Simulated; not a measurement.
# Br2O, r2SCAN: a self-consistent calculation at fixed positions

Program: an electronic-structure code (development build), plane waves with its own PAW datasets. The cell is a known structure type with other elements put in, at an estimated volume. It was generated, and needn't be a real material.

## Input

Lengths are in Å, energies in eV and positions fractional. Keys for the starting density, mixing and convergence are left out.

```yaml
crystal:
  lattice:
    - [0.0, 3.189129, 3.189129]
    - [3.189129, 0.0, 3.189129]
    - [3.189129, 3.189129, 0.0]
  atoms:
    - { symbol: Br, position: [0.25, 0.25, 0.25] }
    - { symbol: Br, position: [0.75, 0.75, 0.75] }
    - { symbol: O, position: [0.0, 0.0, 0.0] }
kpoints:
  mp_grid: { grid: [5, 5, 5], shift: [0.0, 0.0, 0.0] }
magnetization:
  spin_polarized: false
scf:
  occupations: { method: fermi_dirac }
  lower_state_search: "off"
hamiltonian:
  pseudopotentials: { kind: paw }
  xc: r2scan
basis:
  ecutwfc: 500
```

## Result

- Free energy: -6147.2154 eV per cell, -2049.0718 eV per atom (its zero depends on the PAW datasets)
- Energy extrapolated to zero smearing: -6147.1083 eV per cell
- Valence electrons: 20
- k-points at the start of the run: 10
- Spin: not polarised

Electrons near each atom are the smooth valence density's integral over a sphere (radii in Å: Br 1.40, O 0.95). The spheres may overlap, only waves up to 11 Å⁻¹ are summed, and the values aren't ionic charges.

| Atom | Electrons |
|---|---|
| Br 1 | 5.71 |
| Br 2 | 5.71 |
| O 3 | 5.22 |

Long-wave Fourier components of the smooth valence density, as its integral over the cell times exp(-iG·r), in electrons:

| h k l | d, Å | Re | Im |
|---|---|---|---|
| 1 1 1 | 3.683 | 4.86 | 0.00 |
| 0 0 1 | 3.683 | 4.86 | 0.00 |
| 0 1 0 | 3.683 | 4.86 | 0.00 |
| 1 0 0 | 3.683 | 4.86 | 0.00 |
| 0 1 1 | 3.189 | -1.59 | 0.00 |
| 1 0 1 | 3.189 | -1.59 | 0.00 |
| 1 1 0 | 3.189 | -1.59 | 0.00 |
| 1 1 2 | 2.255 | 5.94 | 0.00 |
| 1 2 1 | 2.255 | 5.94 | 0.00 |
| 1 -1 0 | 2.255 | 5.94 | 0.00 |
| 2 1 1 | 2.255 | 5.94 | 0.00 |
| 0 1 -1 | 2.255 | 5.94 | 0.00 |
| 1 0 -1 | 2.255 | 5.94 | 0.00 |
| 0 2 1 | 1.923 | 2.71 | 0.00 |

This state isn't known to be the ground state.
